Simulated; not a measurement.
# Li2Fe2Mn2, r2SCAN: a self-consistent calculation at fixed positions

Program: an electronic-structure code (development build), plane waves with its own PAW datasets. The cell is a known structure type with other elements put in, at an estimated volume. It was generated, and needn't be a real material.

## Input

Lengths are in Å, energies in eV and positions fractional. Keys for the starting density, mixing and convergence are left out.

```yaml
crystal:
  lattice:
    - [3.634458, 0.0, 0.0]
    - [0.0, 3.634458, 0.0]
    - [0.0, 0.0, 6.3762]
  atoms:
    - { symbol: Li, position: [0.0, 0.5, 0.656] }
    - { symbol: Li, position: [0.5, 0.0, 0.344] }
    - { symbol: Fe, position: [0.0, 0.5, 0.196] }
    - { symbol: Fe, position: [0.5, 0.0, 0.804] }
    - { symbol: Mn, position: [0.0, 0.0, 0.0] }
    - { symbol: Mn, position: [0.5, 0.5, 0.0] }
kpoints:
  mp_grid: { grid: [5, 5, 3], shift: [0.5, 0.5, 0.0] }
magnetization:
  spin_polarized: false
scf:
  occupations: { method: fermi_dirac }
  lower_state_search: "off"
hamiltonian:
  pseudopotentials: { kind: paw }
  xc: r2scan
basis:
  ecutwfc: 500
```

## Result

- Free energy: -17184.6691 eV per cell, -2864.1115 eV per atom (its zero depends on the PAW datasets)
- Energy extrapolated to zero smearing: -17184.5076 eV per cell
- Valence electrons: 68
- k-points at the start of the run: 12
- Spin: not polarised

Electrons near each atom are the smooth valence density's integral over a sphere (radii in Å: Li 1.40, Fe 1.40, Mn 1.40). The spheres may overlap, only waves up to 11 Å⁻¹ are summed, and the values aren't ionic charges.

| Atom | Electrons |
|---|---|
| Li 1 | 2.76 |
| Li 2 | 2.76 |
| Fe 3 | 16.20 |
| Fe 4 | 16.20 |
| Mn 5 | 15.32 |
| Mn 6 | 15.32 |

Long-wave Fourier components of the smooth valence density, as its integral over the cell times exp(-iG·r), in electrons:

| h k l | d, Å | Re | Im |
|---|---|---|---|
| 0 0 1 | 6.376 | 34.3 | 0.00 |
| 0 0 2 | 3.188 | 1.68 | 0.00 |
| 0 1 1 | 3.158 | 0.00 | 19.0 |
| 0 1 -1 | 3.158 | 0.00 | -19.0 |
| 1 0 1 | 3.158 | 0.00 | -19.0 |
| 1 0 -1 | 3.158 | 0.00 | 19.0 |
| 1 1 0 | 2.570 | -5.34 | 0.00 |
| 1 -1 0 | 2.570 | -5.34 | 0.00 |
| 0 1 2 | 2.397 | 0.00 | 15.6 |
| 0 1 -2 | 2.397 | 0.00 | -15.6 |
| 1 0 2 | 2.397 | 0.00 | -15.6 |
| 1 0 -2 | 2.397 | 0.00 | 15.6 |
| 1 1 1 | 2.384 | 12.7 | 0.00 |
| 1 1 -1 | 2.384 | 12.7 | 0.00 |

This state isn't known to be the ground state.
